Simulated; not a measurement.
# Bi4Ce2Au2, PBE: a self-consistent calculation at fixed positions

Program: an electronic-structure code (development build), plane waves with its own PAW datasets. The cell is strained, with displaced atoms. It was generated, and needn't be a real material.

## Input

Lengths are in Å, energies in eV and positions fractional. Keys for the starting density, mixing and convergence are left out.

```yaml
crystal:
  lattice:
    - [4.658086, 0.205564, -0.038407]
    - [0.205564, 4.638594, -0.071654]
    - [-0.082468, -0.153857, 9.749811]
  atoms:
    - { symbol: Bi, position: [0.261509, 0.24412, 0.808632] }
    - { symbol: Bi, position: [0.745408, 0.744227, 0.182628] }
    - { symbol: Ce, position: [0.766459, 0.731242, 0.763079] }
    - { symbol: Ce, position: [0.242177, 0.261279, 0.251991] }
    - { symbol: Bi, position: [0.757158, 0.240164, 0.491322] }
    - { symbol: Bi, position: [0.262791, 0.810414, 0.495424] }
    - { symbol: Au, position: [0.761666, 0.248674, 0.006376] }
    - { symbol: Au, position: [0.236863, 0.761348, 0.985333] }
kpoints:
  mp_grid: { grid: [4, 4, 2], shift: [0.0, 0.5, 0.0] }
magnetization:
  spin_polarized: false
scf:
  occupations: { method: fermi_dirac }
  lower_state_search: "off"
hamiltonian:
  pseudopotentials: { kind: paw }
  xc: pbe
basis:
  ecutwfc: 420
```

## Result

- Free energy: -89040.0532 eV per cell, -11130.0066 eV per atom (its zero depends on the PAW datasets)
- Energy extrapolated to zero smearing: -89039.8402 eV per cell
- Valence electrons: 122
- k-points at the start of the run: 16
- Spin: not polarised

Electrons near each atom are the smooth valence density's integral over a sphere (radii in Å: Bi 1.40, Ce 1.40, Au 1.40). The spheres may overlap, only waves up to 11 Å⁻¹ are summed, and the values aren't ionic charges.

| Atom | Electrons |
|---|---|
| Bi 1 | 12.94 |
| Bi 2 | 12.94 |
| Ce 3 | 9.34 |
| Ce 4 | 9.35 |
| Bi 5 | 12.93 |
| Bi 6 | 12.93 |
| Au 7 | 17.87 |
| Au 8 | 17.87 |

Long-wave Fourier components of the smooth valence density, as its integral over the cell times exp(-iG·r), in electrons:

| h k l | d, Å | Re | Im |
|---|---|---|---|
| 0 0 1 | 9.745 | 19.7 | 0.03 |
| 0 0 2 | 4.873 | 21.8 | 4.19 |
| 1 0 0 | 4.644 | 2.07 | 0.03 |
| 0 1 0 | 4.623 | 4.58 | -0.86 |
| 0 1 -1 | 4.227 | -6.60 | 1.54 |
| 1 0 -1 | 4.216 | -5.22 | 1.27 |
| 1 0 1 | 4.169 | 9.84 | 1.28 |
| 0 1 1 | 4.129 | -0.22 | 2.13 |
| 1 1 0 | 3.431 | 14.0 | -4.80 |
| 0 1 -2 | 3.406 | -3.15 | -0.78 |
| 1 0 -2 | 3.387 | -13.3 | 0.94 |
| 1 0 2 | 3.337 | 16.1 | 0.92 |
| 0 1 2 | 3.305 | 14.4 | 0.76 |
| 1 1 -1 | 3.270 | 2.51 | 3.09 |

This state isn't known to be the ground state.
